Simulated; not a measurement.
# Nb4Rh4Ge4, PBE: a self-consistent calculation at fixed positions

Program: an electronic-structure code (development build), plane waves with its own PAW datasets. The cell is a known structure type with other elements put in, at an estimated volume. It was generated, and needn't be a real material.

## Input

Lengths are in Å, energies in eV and positions fractional. Keys for the starting density, mixing and convergence are left out.

```yaml
crystal:
  lattice:
    - [6.446539, 0.0, 0.0]
    - [0.0, 3.887119, 0.0]
    - [0.0, 0.0, 7.401615]
  atoms:
    - { symbol: Nb, position: [0.9746, 0.25, 0.6787] }
    - { symbol: Nb, position: [0.5254, 0.75, 0.1787] }
    - { symbol: Nb, position: [0.4746, 0.25, 0.8213] }
    - { symbol: Nb, position: [0.0254, 0.75, 0.3213] }
    - { symbol: Rh, position: [0.355, 0.25, 0.4382] }
    - { symbol: Rh, position: [0.145, 0.75, 0.9382] }
    - { symbol: Rh, position: [0.855, 0.25, 0.0618] }
    - { symbol: Rh, position: [0.645, 0.75, 0.5618] }
    - { symbol: Ge, position: [0.7389, 0.25, 0.3753] }
    - { symbol: Ge, position: [0.7611, 0.75, 0.8753] }
    - { symbol: Ge, position: [0.2389, 0.25, 0.1247] }
    - { symbol: Ge, position: [0.2611, 0.75, 0.6247] }
kpoints:
  mp_grid: { grid: [3, 5, 3], shift: [0.0, 0.5, 0.0] }
magnetization:
  spin_polarized: false
scf:
  occupations: { method: cold, width: 0.2792 }
  lower_state_search: "off"
hamiltonian:
  pseudopotentials: { kind: paw }
  xc: pbe
basis:
  ecutwfc: 420
```

## Result

- Free energy: -61007.9222 eV per cell, -5083.9935 eV per atom (its zero depends on the PAW datasets)
- Energy extrapolated to zero smearing: -61007.9407 eV per cell
- Valence electrons: 176
- k-points at the start of the run: 12
- Spin: not polarised

Electrons near each atom are the smooth valence density's integral over a sphere (radii in Å: Nb 1.40, Rh 1.40, Ge 1.40). The spheres may overlap, only waves up to 11 Å⁻¹ are summed, and the values aren't ionic charges.

| Atom | Electrons |
|---|---|
| Nb 1 | 11.25 |
| Nb 2 | 11.25 |
| Nb 3 | 11.25 |
| Nb 4 | 11.25 |
| Rh 5 | 16.57 |
| Rh 6 | 16.57 |
| Rh 7 | 16.57 |
| Rh 8 | 16.57 |
| Ge 9 | 13.63 |
| Ge 10 | 13.63 |
| Ge 11 | 13.63 |
| Ge 12 | 13.63 |

Long-wave Fourier components of the smooth valence density, as its integral over the cell times exp(-iG·r), in electrons:

| h k l | d, Å | Re | Im |
|---|---|---|---|
| 1 0 1 | 4.861 | 17.4 | 0.00 |
| 1 0 -1 | 4.861 | 17.4 | 0.00 |
| 0 0 2 | 3.701 | 15.1 | 0.00 |
| 0 1 1 | 3.441 | -19.4 | 0.00 |
| 0 1 -1 | 3.441 | 19.4 | 0.00 |
| 2 0 0 | 3.223 | -23.6 | 0.00 |
| 1 0 2 | 3.209 | -11.4 | 0.00 |
| 1 0 -2 | 3.209 | 11.4 | 0.00 |
| 1 1 1 | 3.036 | 2.25 | 0.00 |
| 1 1 -1 | 3.036 | 2.25 | 0.00 |
| 1 -1 1 | 3.036 | -2.25 | 0.00 |
| 1 -1 -1 | 3.036 | -2.25 | 0.00 |
| 2 0 1 | 2.955 | 4.30 | 0.00 |
| 2 0 -1 | 2.955 | -4.30 | 0.00 |

This state isn't known to be the ground state.
